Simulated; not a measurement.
# SbFe2Na3O6, r2SCAN: a self-consistent calculation at fixed positions

Program: an electronic-structure code (development build), plane waves with its own PAW datasets. The cell is disordered. It was generated, and needn't be a real material.

## Input

Lengths are in Å, energies in eV and positions fractional. Keys for the starting density, mixing and convergence are left out.

```yaml
crystal:
  lattice:
    - [5.431484, -0.365188, -0.172997]
    - [0.470179, 5.153706, -0.689383]
    - [-0.277245, 0.1337, 5.316091]
  atoms:
    - { symbol: Sb, position: [0.681077, 0.456804, 0.406751] }
    - { symbol: Fe, position: [0.658945, 0.33483, 0.925594] }
    - { symbol: Fe, position: [0.951363, 0.121264, 0.620561] }
    - { symbol: Na, position: [0.630109, 0.932717, 0.222515] }
    - { symbol: Na, position: [0.116325, 0.990685, 0.09256] }
    - { symbol: Na, position: [0.291726, 0.615378, 0.695403] }
    - { symbol: O, position: [0.961005, 0.743598, 0.435535] }
    - { symbol: O, position: [0.304982, 0.196606, 0.799032] }
    - { symbol: O, position: [0.335387, 0.265979, 0.395856] }
    - { symbol: O, position: [0.75465, 0.799086, 0.694227] }
    - { symbol: O, position: [0.299597, 0.489473, 0.188704] }
    - { symbol: O, position: [0.375155, 0.99845, 0.544907] }
kpoints:
  mp_grid: { grid: [4, 4, 4], shift: [0.0, 0.5, 0.0] }
magnetization:
  spin_polarized: false
scf:
  occupations: { method: cold, width: 0.0923 }
  lower_state_search: "off"
hamiltonian:
  pseudopotentials: { kind: paw }
  xc: r2scan
basis:
  ecutwfc: 500
```

## Result

- Free energy: -23329.0562 eV per cell, -1944.0880 eV per atom (its zero depends on the PAW datasets)
- Energy extrapolated to zero smearing: -23329.0607 eV per cell
- Valence electrons: 110
- k-points at the start of the run: 32
- Spin: not polarised

Electrons near each atom are the smooth valence density's integral over a sphere (radii in Å: Sb 1.40, Fe 1.40, Na 1.40, O 0.95). The spheres may overlap, only waves up to 11 Å⁻¹ are summed, and the values aren't ionic charges.

| Atom | Electrons |
|---|---|
| Sb 1 | 13.29 |
| Fe 2 | 15.41 |
| Fe 3 | 15.63 |
| Na 4 | 8.53 |
| Na 5 | 8.39 |
| Na 6 | 8.53 |
| O 7 | 5.58 |
| O 8 | 5.53 |
| O 9 | 5.63 |
| O 10 | 5.50 |
| O 11 | 5.50 |
| O 12 | 5.53 |

Long-wave Fourier components of the smooth valence density, as its integral over the cell times exp(-iG·r), in electrons:

| h k l | d, Å | Re | Im |
|---|---|---|---|
| 1 0 0 | 5.426 | -5.53 | 8.19 |
| 0 0 1 | 5.274 | -15.2 | 5.88 |
| 0 1 0 | 5.187 | 3.05 | -16.4 |
| 1 0 -1 | 3.948 | -8.38 | -7.64 |
| 0 1 -1 | 3.920 | -8.03 | -8.72 |
| 1 1 0 | 3.784 | 18.9 | 0.06 |
| 1 -1 0 | 3.715 | 13.6 | -9.53 |
| 1 0 1 | 3.634 | -6.28 | 5.17 |
| 0 1 1 | 3.510 | 5.27 | -3.36 |
| 1 1 -1 | 3.297 | 3.72 | -6.50 |
| 1 -1 1 | 3.069 | -11.8 | -5.86 |
| 1 -1 -1 | 3.006 | 0.31 | -4.93 |
| 1 1 1 | 2.892 | 9.49 | 13.4 |
| 2 0 0 | 2.713 | -15.3 | -4.58 |

This state isn't known to be the ground state.
